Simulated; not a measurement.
# Li2AgAl, a composed functional: a self-consistent calculation at fixed positions

Program: an electronic-structure code (development build), plane waves with its own PAW datasets. The cell matches entry 1509206 of the Crystallography Open Database, at 0.976 times its volume per atom.

## Input

Lengths are in Å, energies in eV and positions fractional. Keys for the starting density, mixing and convergence are left out.

```yaml
crystal:
  lattice:
    - [0.0, 3.149309, 3.149309]
    - [3.149309, 0.0, 3.149309]
    - [3.149309, 3.149309, 0.0]
  atoms:
    - { symbol: Li, position: [0.5, 0.5, 0.5] }
    - { symbol: Ag, position: [0.75, 0.75, 0.75] }
    - { symbol: Al, position: [0.0, 0.0, 0.0] }
    - { symbol: Li, position: [0.25, 0.25, 0.25] }
kpoints:
  mp_grid: { grid: [3, 3, 3], shift: [0, 0, 0] }
magnetization:
  spin_polarized: false
scf:
  occupations: { method: fermi_dirac, width: 0.0307 }
hamiltonian:
  pseudopotentials: { kind: paw }
  xc:
    exchange: pbe
    correlation: pbe
    exx: { coeff: 0.307, omega: 0.292 }
basis:
  ecutwfc: 420
```

## Result

The hybrid ran on the mesh above. Its free energy and density were then corrected to a 5×5×5 mesh, by adding the change that a PBE run showed between the two meshes.

- Free energy: -8542.8759 eV per cell, -2135.7190 eV per atom (its zero depends on the PAW datasets)
- Valence electrons: 28
- k-points at the start of the run: 4
- Spin: not polarised

Electrons near each atom are the smooth valence density's integral over a sphere (radii in Å: Li 1.40, Ag 1.40, Al 1.40). The spheres may overlap, only waves up to 11 Å⁻¹ are summed, and the values aren't ionic charges.

| Atom | Electrons |
|---|---|
| Li 1 | 2.81 |
| Ag 2 | 18.21 |
| Al 3 | 1.99 |
| Li 4 | 2.80 |

Long-wave Fourier components of the smooth valence density, as the integral over the cell of the density times exp(-iG·r), in electrons:

| h k l | d, Å | Re | Im |
|---|---|---|---|
| 1 1 1 | 3.636 | -1.15 | -12.2 |
| 0 0 1 | 3.636 | -1.15 | 12.2 |
| 0 1 0 | 3.636 | -1.15 | 12.2 |
| 1 0 0 | 3.636 | -1.15 | 12.2 |
| 0 1 1 | 3.149 | -12.5 | 0.00 |
| 1 0 1 | 3.149 | -12.5 | 0.00 |
| 1 1 0 | 3.149 | -12.5 | 0.00 |
| 1 1 2 | 2.227 | 12.6 | 0.00 |
| 1 2 1 | 2.227 | 12.6 | 0.00 |
| 1 -1 0 | 2.227 | 12.6 | 0.00 |
| 2 1 1 | 2.227 | 12.6 | 0.00 |
| 0 1 -1 | 2.227 | 12.6 | 0.00 |
| 1 0 -1 | 2.227 | 12.6 | 0.00 |
| 0 2 1 | 1.899 | -1.60 | -6.27 |

This state isn't known to be the ground state.
